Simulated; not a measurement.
# O2Na5SNi, PBE: a self-consistent calculation at fixed positions

Program: an electronic-structure code (development build), plane waves with its own PAW datasets. The cell is disordered. It was generated, and needn't be a real material.

## Input

Lengths are in Å, energies in eV and positions fractional. Keys for the starting density, mixing and convergence are left out.

```yaml
crystal:
  lattice:
    - [8.180379, -0.190861, -0.013611]
    - [0.201134, 5.146591, -0.382837]
    - [0.986937, 1.477471, 4.512923]
  atoms:
    - { symbol: O, position: [0.363357, 0.131921, 0.678381] }
    - { symbol: O, position: [0.798055, 0.038026, 0.766734] }
    - { symbol: Na, position: [0.02321, 0.36324, 0.442491] }
    - { symbol: Na, position: [0.689914, 0.194999, 0.287045] }
    - { symbol: Na, position: [0.45788, 0.74709, 0.214415] }
    - { symbol: Na, position: [0.24647, 0.538232, 0.833198] }
    - { symbol: S, position: [0.003583, 0.830852, 0.591077] }
    - { symbol: Na, position: [0.686943, 0.603969, 0.680857] }
    - { symbol: Ni, position: [0.973413, 0.902698, 0.080461] }
kpoints:
  mp_grid: { grid: [3, 4, 4], shift: [0.0, 0.0, 0.5] }
magnetization:
  spin_polarized: false
scf:
  occupations: { method: fermi_dirac }
  lower_state_search: "off"
hamiltonian:
  pseudopotentials: { kind: paw }
  xc: pbe
basis:
  ecutwfc: 420
```

## Result

- Free energy: -15305.7835 eV per cell, -1700.6426 eV per atom (its zero depends on the PAW datasets)
- Energy extrapolated to zero smearing: -15305.7070 eV per cell
- Valence electrons: 81
- k-points at the start of the run: 24
- Spin: not polarised

Electrons near each atom are the smooth valence density's integral over a sphere (radii in Å: O 0.95, Na 1.40, S 1.32, Ni 1.38). The spheres may overlap, only waves up to 11 Å⁻¹ are summed, and the values aren't ionic charges.

| Atom | Electrons |
|---|---|
| O 1 | 5.33 |
| O 2 | 5.44 |
| Na 3 | 8.34 |
| Na 4 | 8.23 |
| Na 5 | 8.18 |
| Na 6 | 8.26 |
| S 7 | 5.27 |
| Na 8 | 8.25 |
| Ni 9 | 17.21 |

Long-wave Fourier components of the smooth valence density, as its integral over the cell times exp(-iG·r), in electrons:

| h k l | d, Å | Re | Im |
|---|---|---|---|
| 1 0 0 | 8.021 | 14.3 | 7.53 |
| 0 1 0 | 5.008 | 8.42 | 8.77 |
| 0 0 1 | 4.613 | 1.68 | 1.10 |
| 1 0 1 | 4.390 | 9.77 | -5.31 |
| 1 -1 0 | 4.312 | 8.00 | 6.25 |
| 1 1 0 | 4.186 | 11.8 | 11.7 |
| 2 0 0 | 4.011 | 8.63 | 4.06 |
| 0 1 1 | 3.901 | 11.3 | 4.91 |
| 1 1 1 | 3.720 | 11.8 | 3.43 |
| 1 0 -1 | 3.697 | 0.65 | -0.45 |
| 2 0 1 | 3.373 | 2.16 | -15.1 |
| 1 -1 -1 | 3.329 | 7.33 | -8.27 |
| 2 -1 0 | 3.182 | 16.8 | 0.50 |
| 2 1 0 | 3.081 | 7.36 | 25.0 |

This state isn't known to be the ground state.
